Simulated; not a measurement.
# Au5Ca, LDA: a self-consistent calculation at fixed positions

Program: an electronic-structure code (development build), plane waves with its own PAW datasets. The cell matches entry 1510549 of the Crystallography Open Database, at 1.016 times its volume per atom.

## Input

Lengths are in Å, energies in eV and positions fractional. Keys for the starting density, mixing and convergence are left out.

```yaml
crystal:
  lattice:
    - [0.0, 3.893807, 3.893807]
    - [3.893807, 0.0, 3.893807]
    - [3.893807, 3.893807, 0.0]
  atoms:
    - { symbol: Au, position: [0.25, 0.25, 0.25] }
    - { symbol: Ca, position: [0.0, 0.0, 0.0] }
    - { symbol: Au, position: [0.625, 0.625, 0.625] }
    - { symbol: Au, position: [0.125, 0.625, 0.625] }
    - { symbol: Au, position: [0.625, 0.625, 0.125] }
    - { symbol: Au, position: [0.625, 0.125, 0.625] }
kpoints:
  mp_grid: { grid: [4, 4, 4], shift: [0.0, 0.0, 0.0] }
magnetization:
  spin_polarized: false
scf:
  occupations: { method: fermi_dirac }
  lower_state_search: "off"
hamiltonian:
  pseudopotentials: { kind: paw }
  xc: lda
basis:
  ecutwfc: 420
```

## Result

- Free energy: -66099.5747 eV per cell, -11016.5958 eV per atom (its zero depends on the PAW datasets)
- Energy extrapolated to zero smearing: -66099.5130 eV per cell
- Valence electrons: 105
- k-points at the start of the run: 8
- Spin: not polarised

Electrons near each atom are the smooth valence density's integral over a sphere (radii in Å: Au 1.40, Ca 1.40). The spheres may overlap, only waves up to 11 Å⁻¹ are summed, and the values aren't ionic charges.

| Atom | Electrons |
|---|---|
| Au 1 | 17.67 |
| Ca 2 | 8.41 |
| Au 3 | 17.92 |
| Au 4 | 17.92 |
| Au 5 | 17.92 |
| Au 6 | 17.92 |

Long-wave Fourier components of the smooth valence density, as its integral over the cell times exp(-iG·r), in electrons:

| h k l | d, Å | Re | Im |
|---|---|---|---|
| 0 1 0 | 4.496 | -14.1 | 6.22 |
| 1 0 0 | 4.496 | -14.1 | 6.22 |
| 1 1 1 | 4.496 | -14.1 | -6.22 |
| 0 0 1 | 4.496 | -14.1 | 6.22 |
| 0 1 1 | 3.894 | -7.42 | 0.00 |
| 1 0 1 | 3.894 | -7.42 | 0.00 |
| 1 1 0 | 3.894 | -7.42 | 0.00 |
| 1 -1 0 | 2.753 | 15.9 | 0.00 |
| 0 1 -1 | 2.753 | 15.9 | 0.00 |
| 1 0 -1 | 2.753 | 15.9 | 0.00 |
| 1 2 1 | 2.753 | 15.9 | 0.00 |
| 2 1 1 | 2.753 | 15.9 | 0.00 |
| 1 1 2 | 2.753 | 15.9 | 0.00 |
| 0 2 1 | 2.348 | 17.0 | 21.6 |

This state isn't known to be the ground state.
